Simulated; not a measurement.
# Nd4Si4Pb4, a composed functional: a self-consistent calculation at fixed positions

Program: an electronic-structure code (development build), plane waves with its own PAW datasets. The cell is a known structure type with other elements put in, at an estimated volume. It was generated, and needn't be a real material.

## Input

Lengths are in Å, energies in eV and positions fractional. Keys for the starting density, mixing and convergence are left out.

```yaml
crystal:
  lattice:
    - [2.32386, 4.02505, 0.0]
    - [-4.64773, 0.0, 0.0]
    - [0.0, 0.0, 16.721094]
  atoms:
    - { symbol: Nd, position: [0.0, 0.0, 0.0] }
    - { symbol: Nd, position: [0.0, 0.0, 0.5] }
    - { symbol: Si, position: [0.66667, 0.33334, 0.10958] }
    - { symbol: Si, position: [0.33333, 0.66666, 0.60958] }
    - { symbol: Si, position: [0.66667, 0.33334, 0.39042] }
    - { symbol: Si, position: [0.33333, 0.66666, 0.89042] }
    - { symbol: Pb, position: [0.66667, 0.33334, 0.65955] }
    - { symbol: Pb, position: [0.33333, 0.66666, 0.15955] }
    - { symbol: Pb, position: [0.66667, 0.33334, 0.84045] }
    - { symbol: Pb, position: [0.33333, 0.66666, 0.34045] }
    - { symbol: Nd, position: [0.0, 0.0, 0.25] }
    - { symbol: Nd, position: [0.0, 0.0, 0.75] }
kpoints:
  mp_grid: { grid: [5, 5, 1], shift: [0.0, 0.0, 0.5] }
magnetization:
  spin_polarized: false
scf:
  occupations: { method: fermi_dirac }
  lower_state_search: standard
hamiltonian:
  pseudopotentials: { kind: paw }
  xc: { exchange: r2scan, correlation: pbe }
basis:
  ecutwfc: 500
```

## Result

- Free energy: -79599.6277 eV per cell, -6633.3023 eV per atom (its zero depends on the PAW datasets)
- Energy extrapolated to zero smearing: -79598.9200 eV per cell
- Valence electrons: 128
- k-points at the start of the run: 13 (the crystal's symmetry wasn't imposed)
- Spin: not polarised

Electrons near each atom are the smooth valence density's integral over a sphere (radii in Å: Nd 1.40, Si 1.40, Pb 1.40). The spheres may overlap, only waves up to 11 Å⁻¹ are summed, and the values aren't ionic charges.

| Atom | Electrons |
|---|---|
| Nd 1 | 11.45 |
| Nd 2 | 11.45 |
| Si 3 | 3.16 |
| Si 4 | 3.16 |
| Si 5 | 3.16 |
| Si 6 | 3.16 |
| Pb 7 | 12.24 |
| Pb 8 | 12.24 |
| Pb 9 | 12.24 |
| Pb 10 | 12.24 |
| Nd 11 | 11.65 |
| Nd 12 | 11.65 |

Long-wave Fourier components of the smooth valence density, as its integral over the cell times exp(-iG·r), in electrons:

| h k l | d, Å | Re | Im |
|---|---|---|---|
| 0 0 2 | 8.361 | -18.8 | 0.00 |
| 0 0 4 | 4.180 | 3.14 | 0.00 |
| 0 1 0 | 4.025 | 11.9 | 0.00 |
| 1 0 0 | 4.025 | 11.9 | 0.00 |
| 1 -1 0 | 4.025 | 11.9 | 0.00 |
| 0 1 1 | 3.913 | 23.3 | 0.00 |
| 0 1 -1 | 3.913 | -23.3 | 0.00 |
| 1 0 1 | 3.913 | -23.3 | 0.00 |
| 1 0 -1 | 3.913 | 23.3 | 0.00 |
| 1 -1 1 | 3.913 | 23.3 | 0.00 |
| 1 -1 -1 | 3.913 | -23.3 | 0.00 |
| 0 1 2 | 3.627 | 6.78 | 0.00 |
| 0 1 -2 | 3.627 | 6.75 | 0.00 |
| 1 0 2 | 3.627 | 6.76 | 0.00 |

This state isn't known to be the ground state.
